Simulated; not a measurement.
# P2K6, Hartree-Fock: a self-consistent calculation at fixed positions

Program: an electronic-structure code (development build), plane waves with its own PAW datasets. The cell is strained, with displaced atoms. It was generated, and needn't be a real material.

## Input

Lengths are in Å, energies in eV and positions fractional. Keys for the starting density, mixing and convergence are left out.

```yaml
crystal:
  lattice:
    - [2.727177, 4.958259, 0.127255]
    - [-3.013657, 5.123658, -0.027532]
    - [0.273346, 0.101674, 10.215519]
  atoms:
    - { symbol: P, position: [0.309879, 0.380946, 0.219053] }
    - { symbol: P, position: [0.663901, 0.632302, 0.763485] }
    - { symbol: K, position: [0.290136, 0.378811, 0.551134] }
    - { symbol: K, position: [0.671523, 0.63603, 0.066202] }
    - { symbol: K, position: [0.33827, 0.333217, 0.893848] }
    - { symbol: K, position: [0.63965, 0.690259, 0.436048] }
    - { symbol: K, position: [0.965759, 0.99667, 0.25403] }
    - { symbol: K, position: [0.962706, 0.006354, 0.739185] }
kpoints:
  mp_grid: { grid: [2, 2, 1], shift: [0, 0, 0] }
magnetization:
  spin_polarized: false
scf:
  occupations: { method: fermi_dirac }
hamiltonian:
  pseudopotentials: { kind: paw }
  xc: hf
basis:
  ecutwfc: 420
```

## Result

The hybrid ran on the mesh above. Its free energy and density were then corrected to a 4×4×2 mesh, by adding the change that a PBE run showed between the two meshes.

- Free energy: -10617.3608 eV per cell, -1327.1701 eV per atom (its zero depends on the PAW datasets)
- Valence electrons: 64
- k-points at the start of the run: 4
- Spin: not polarised

Electrons near each atom are the smooth valence density's integral over a sphere (radii in Å: P 1.39, K 1.40). The spheres may overlap, only waves up to 11 Å⁻¹ are summed, and the values aren't ionic charges.

| Atom | Electrons |
|---|---|
| P 1 | 4.24 |
| P 2 | 4.28 |
| K 3 | 7.83 |
| K 4 | 7.84 |
| K 5 | 7.83 |
| K 6 | 7.82 |
| K 7 | 7.85 |
| K 8 | 7.84 |

Long-wave Fourier components of the smooth valence density, as its integral over the cell times exp(-iG·r), in electrons:

| h k l | d, Å | Re | Im |
|---|---|---|---|
| 0 0 1 | 10.203 | -0.72 | 1.16 |
| 0 1 0 | 5.107 | -7.64 | 1.01 |
| 0 0 2 | 5.101 | -5.31 | 0.97 |
| 1 1 0 | 5.034 | -1.68 | 2.39 |
| 1 0 0 | 4.859 | -3.17 | 1.59 |
| 0 1 -1 | 4.637 | -5.73 | -0.80 |
| 1 1 1 | 4.554 | -2.65 | -1.46 |
| 0 1 1 | 4.500 | 3.64 | -2.18 |
| 1 0 1 | 4.487 | 2.18 | 1.41 |
| 1 1 -1 | 4.475 | 3.60 | -0.51 |
| 1 0 -1 | 4.293 | -4.54 | 2.07 |
| 0 1 -2 | 3.679 | -17.3 | 1.25 |
| 1 1 2 | 3.623 | -17.0 | -5.94 |
| 1 0 2 | 3.623 | -14.6 | -4.77 |

This state isn't known to be the ground state.
